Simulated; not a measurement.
# Ru2VGa, HSE06: a self-consistent calculation at fixed positions

Program: an electronic-structure code (development build), plane waves with its own PAW datasets. The cell is a known structure type with other elements put in, then strained and with its atoms displaced. It was generated, and needn't be a real material.

## Input

Lengths are in Å, energies in eV and positions fractional. Keys for the starting density, mixing and convergence are left out.

```yaml
crystal:
  lattice:
    - [-0.011157, 3.083427, 3.107048]
    - [3.088578, 0.024646, 3.071245]
    - [3.128841, 3.087887, -0.015617]
  atoms:
    - { symbol: Ru, position: [0.289804, 0.248206, 0.225455] }
    - { symbol: Ru, position: [0.740177, 0.755401, 0.734106] }
    - { symbol: V, position: [0.46921, 0.494931, 0.577525] }
    - { symbol: Ga, position: [0.019853, 0.982655, 0.991217] }
kpoints:
  mp_grid: { grid: [3, 3, 3], shift: [0, 0, 0] }
magnetization:
  spin_polarized: false
scf:
  occupations: { method: fermi_dirac, width: 0.0833 }
hamiltonian:
  pseudopotentials: { kind: paw }
  xc: hse06
basis:
  ecutwfc: 420
```

## Result

The hybrid ran on the mesh above. Its free energy and density were then corrected to a 5×5×5 mesh, by adding the change that a PBE run showed between the two meshes.

- Free energy: -18456.8893 eV per cell, -4614.2223 eV per atom (its zero depends on the PAW datasets)
- Valence electrons: 58
- k-points at the start of the run: 14
- Spin: not polarised

Electrons near each atom are the smooth valence density's integral over a sphere (radii in Å: Ru 1.40, V 1.40, Ga 1.40). The spheres may overlap, only waves up to 11 Å⁻¹ are summed, and the values aren't ionic charges.

| Atom | Electrons |
|---|---|
| Ru 1 | 15.23 |
| Ru 2 | 15.20 |
| V 3 | 12.34 |
| Ga 4 | 12.34 |

Long-wave Fourier components of the smooth valence density, as the integral over the cell of the density times exp(-iG·r), in electrons:

| h k l | d, Å | Re | Im |
|---|---|---|---|
| 0 0 1 | 3.596 | 2.34 | 5.01 |
| 1 0 0 | 3.590 | -2.74 | -2.70 |
| 1 1 1 | 3.573 | 3.34 | 2.86 |
| 0 1 0 | 3.535 | 1.11 | 0.77 |
| 0 1 1 | 3.114 | -3.08 | -4.58 |
| 1 1 0 | 3.097 | -2.14 | 3.86 |
| 1 0 1 | 3.073 | -2.37 | -3.78 |
| 1 0 -1 | 2.214 | 25.1 | -0.29 |
| 1 1 2 | 2.198 | 25.0 | -1.55 |
| 2 1 1 | 2.189 | 26.3 | -1.97 |
| 1 2 1 | 2.178 | 26.3 | -0.17 |
| 1 -1 0 | 2.177 | 26.1 | -1.78 |
| 0 1 -1 | 2.174 | 25.6 | 1.63 |
| 0 1 2 | 1.887 | 2.67 | 5.49 |

This state isn't known to be the ground state.
